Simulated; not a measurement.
# YGe2Rh2H4PtNa2, r2SCAN: a self-consistent calculation at fixed positions

Program: an electronic-structure code (development build), plane waves with its own PAW datasets. The cell is a stack of two films. It was generated, and needn't be a real material.

## Input

Lengths are in Å, energies in eV and positions fractional. Keys for the starting density, mixing and convergence are left out.

```yaml
crystal:
  lattice:
    - [4.479269, -0.001475, -0.014499]
    - [-2.128329, 4.848272, 0.012971]
    - [-0.02688, 0.010328, 8.330521]
  atoms:
    - { symbol: "Y", position: [0.772774, 0.370934, 0.137256] }
    - { symbol: Ge, position: [0.437916, 0.717895, 0.325692] }
    - { symbol: Ge, position: [0.228135, 0.271749, 0.427456] }
    - { symbol: Rh, position: [0.498876, 0.824919, 0.039053] }
    - { symbol: Rh, position: [0.02089, 0.925991, 0.262893] }
    - { symbol: H, position: [0.679515, 0.830416, 0.827606] }
    - { symbol: H, position: [0.242767, 0.424019, 0.830716] }
    - { symbol: H, position: [0.364793, 0.224271, 0.611047] }
    - { symbol: H, position: [0.848173, 0.664513, 0.605249] }
    - { symbol: Pt, position: [0.548699, 0.538031, 0.709156] }
    - { symbol: Na, position: [0.884871, 0.167005, 0.610494] }
    - { symbol: Na, position: [0.18992, 0.894361, 0.849637] }
kpoints:
  mp_grid: { grid: [5, 4, 2], shift: [0.0, 0.0, 0.5] }
magnetization:
  spin_polarized: false
scf:
  occupations: { method: fermi_dirac, width: 0.041 }
  lower_state_search: "off"
hamiltonian:
  pseudopotentials: { kind: paw }
  xc: r2scan
basis:
  ecutwfc: 500
```

## Result

- Free energy: -40873.1400 eV per cell, -3406.0950 eV per atom (its zero depends on the PAW datasets)
- Energy extrapolated to zero smearing: -40873.1249 eV per cell
- Valence electrons: 113
- k-points at the start of the run: 20
- Spin: not polarised

Electrons near each atom are the smooth valence density's integral over a sphere (radii in Å: Y 1.40, Ge 1.40, Rh 1.40, H 0.66, Pt 1.40, Na 1.40). The spheres may overlap, only waves up to 11 Å⁻¹ are summed, and the values aren't ionic charges.

| Atom | Electrons |
|---|---|
| Y 1 | 8.75 |
| Ge 2 | 13.21 |
| Ge 3 | 13.57 |
| Rh 4 | 16.36 |
| Rh 5 | 16.50 |
| H 6 | 0.69 |
| H 7 | 0.72 |
| H 8 | 0.74 |
| H 9 | 0.80 |
| Pt 10 | 17.43 |
| Na 11 | 8.70 |
| Na 12 | 8.63 |

Long-wave Fourier components of the smooth valence density, as its integral over the cell times exp(-iG·r), in electrons:

| h k l | d, Å | Re | Im |
|---|---|---|---|
| 0 0 1 | 8.330 | -3.76 | -13.3 |
| 0 1 0 | 4.848 | 4.71 | 15.1 |
| 0 1 1 | 4.194 | 15.2 | 6.30 |
| 0 1 -1 | 4.185 | 1.41 | 33.0 |
| 0 0 2 | 4.165 | -15.6 | -0.23 |
| 1 0 0 | 4.101 | -12.9 | -8.21 |
| 1 -1 0 | 4.031 | 19.4 | 13.5 |
| 1 0 -1 | 3.686 | -2.49 | 15.1 |
| 1 0 1 | 3.672 | -15.5 | -1.38 |
| 1 -1 -1 | 3.638 | -26.7 | -9.24 |
| 1 -1 1 | 3.619 | -16.3 | -2.96 |
| 0 1 2 | 3.163 | -4.43 | -4.55 |
| 0 1 -2 | 3.155 | 13.1 | -19.3 |
| 1 0 -2 | 2.929 | -32.0 | -5.33 |

This state isn't known to be the ground state.
